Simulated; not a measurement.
# Se2Mn2, LDA +U: a self-consistent calculation at fixed positions

Program: an electronic-structure code (development build), plane waves with its own PAW datasets. The cell is a known structure type with other elements put in, at an estimated volume. It was generated, and needn't be a real material.

## Input

Lengths are in Å, energies in eV and positions fractional. Keys for the starting density, mixing and convergence are left out.

```yaml
crystal:
  lattice:
    - [0.0, 2.78243797, 2.78243797]
    - [5.56487594, 0.0, 5.56487594]
    - [2.78243797, 2.78243797, 0.0]
  symmetry: { detect: false, time_reversal: true }
  atoms:
    - { symbol: Se, position: [0.25, 0.125, 0.25] }
    - { symbol: Se, position: [0.25, 0.625, 0.25] }
    - { symbol: Mn, position: [0.0, 0.0, 0.0], spin: 4.5 }
    - { symbol: Mn, position: [0.0, 0.5, 0.0], spin: 4.5 }
kpoints:
  mp_grid: { grid: [6, 3, 6], shift: [0.0, 0.0, 0.0] }
magnetization:
  spin_polarized: true
scf:
  occupations: { method: fermi_dirac, width: 0.0175 }
  lower_state_search: standard
hamiltonian:
  pseudopotentials: { kind: paw }
  xc: lda
  hubbard:
    projectors: all-electron-atomic
    sites: [{ species: Mn, l: d, u_eff: 2.55 }]
basis:
  ecutwfc: 420
```

## Result

- Free energy: -18447.2714 eV per cell, -4611.8178 eV per atom (its zero depends on the PAW datasets)
- Energy extrapolated to zero smearing: -18447.2714 eV per cell
- Valence electrons: 62
- k-points at the start of the run: 56
- Spin: collinear
- Total spin moment of the cell: about 0.0 μB

Electrons near each atom are the smooth valence density's integral over a sphere (radii in Å: Se 1.40, Mn 1.40). The spheres may overlap, only waves up to 11 Å⁻¹ are summed, and the values aren't ionic charges. The spin moments are the program's own, from other spheres that don't overlap.

| Atom | Electrons | Spin moment, μB |
|---|---|---|
| Se 1 | 15.33 | 0.04 |
| Se 2 | 15.33 | -0.04 |
| Mn 3 | 14.31 | 4.03 |
| Mn 4 | 14.31 | -4.03 |

Long-wave Fourier components of the smooth valence density, as its integral over the cell times exp(-iG·r), in electrons:

| h k l | d, Å | Re | Im |
|---|---|---|---|
| 0 0 1 | 3.213 | 21.4 | -22.8 |
| 0 2 0 | 3.213 | 21.4 | -22.8 |
| 1 0 0 | 3.213 | 21.4 | -22.8 |
| 1 2 1 | 3.213 | 21.4 | 22.8 |
| 0 2 1 | 2.782 | -1.03 | 0.01 |
| 1 0 1 | 2.782 | -1.03 | -0.01 |
| 1 2 0 | 2.782 | -1.03 | 0.01 |
| 0 2 -1 | 1.968 | 30.2 | 0.01 |
| 1 0 -1 | 1.968 | 30.2 | 0.00 |
| 1 2 2 | 1.968 | 30.2 | 0.00 |
| 1 -2 0 | 1.968 | 30.2 | -0.01 |
| 1 4 1 | 1.968 | 30.2 | 0.01 |
| 2 2 1 | 1.968 | 30.2 | 0.00 |
| 0 2 2 | 1.678 | 12.3 | 12.8 |

This state isn't known to be the ground state.
